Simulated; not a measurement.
# Pd3Tl3Ce3, a composed functional: a self-consistent calculation at fixed positions

Program: an electronic-structure code (development build), plane waves with its own PAW datasets. The cell matches entry 1524360 of the Crystallography Open Database, at 1.029 times its volume per atom.

## Input

Lengths are in Å, energies in eV and positions fractional. Keys for the starting density, mixing and convergence are left out.

```yaml
crystal:
  lattice:
    - [7.915872, 0.0, 0.0]
    - [-3.957936, 6.855347, 0.0]
    - [0.0, 0.0, 4.001352]
  atoms:
    - { symbol: Pd, position: [0.0, 0.0, 0.5] }
    - { symbol: Tl, position: [0.245, 0.0, 0.0] }
    - { symbol: Tl, position: [0.755, 0.755, 0.0] }
    - { symbol: Tl, position: [0.0, 0.245, 0.0] }
    - { symbol: Pd, position: [0.3333, 0.6667, 0.0] }
    - { symbol: Pd, position: [0.6667, 0.3333, 0.0] }
    - { symbol: Ce, position: [0.585, 0.0, 0.5] }
    - { symbol: Ce, position: [0.415, 0.415, 0.5] }
    - { symbol: Ce, position: [0.0, 0.585, 0.5] }
kpoints:
  mp_grid: { grid: [3, 3, 5], shift: [0.0, 0.0, 0.5] }
magnetization:
  spin_polarized: false
scf:
  occupations: { method: fermi_dirac }
  lower_state_search: standard
hamiltonian:
  pseudopotentials: { kind: paw }
  xc: { exchange: r2scan, correlation: pbe }
basis:
  ecutwfc: 500
```

## Result

- Free energy: -75098.2116 eV per cell, -8344.2457 eV per atom (its zero depends on the PAW datasets)
- Energy extrapolated to zero smearing: -75097.8975 eV per cell
- Valence electrons: 129
- k-points at the start of the run: 12
- Spin: not polarised

Electrons near each atom are the smooth valence density's integral over a sphere (radii in Å: Pd 1.40, Tl 1.40, Ce 1.40). The spheres may overlap, only waves up to 11 Å⁻¹ are summed, and the values aren't ionic charges.

| Atom | Electrons |
|---|---|
| Pd 1 | 17.40 |
| Tl 2 | 11.42 |
| Tl 3 | 11.42 |
| Tl 4 | 11.42 |
| Pd 5 | 17.31 |
| Pd 6 | 17.31 |
| Ce 7 | 9.25 |
| Ce 8 | 9.25 |
| Ce 9 | 9.25 |

Long-wave Fourier components of the smooth valence density, as its integral over the cell times exp(-iG·r), in electrons:

| h k l | d, Å | Re | Im |
|---|---|---|---|
| 0 1 0 | 6.855 | 5.06 | 0.00 |
| 1 0 0 | 6.855 | 5.06 | 0.00 |
| 1 -1 0 | 6.855 | 5.04 | 0.00 |
| 0 0 1 | 4.001 | 20.9 | 0.00 |
| 1 1 0 | 3.958 | 25.3 | -4.72 |
| 1 -2 0 | 3.958 | 25.3 | -4.72 |
| 2 -1 0 | 3.958 | 25.3 | 4.72 |
| 0 1 1 | 3.456 | -13.5 | 0.00 |
| 0 1 -1 | 3.456 | -13.5 | 0.00 |
| 1 0 1 | 3.456 | -13.5 | 0.00 |
| 1 0 -1 | 3.456 | -13.5 | 0.00 |
| 1 -1 1 | 3.456 | -13.5 | 0.00 |
| 1 -1 -1 | 3.456 | -13.5 | 0.00 |
| 0 2 0 | 3.428 | 2.91 | 0.00 |

This state isn't known to be the ground state.
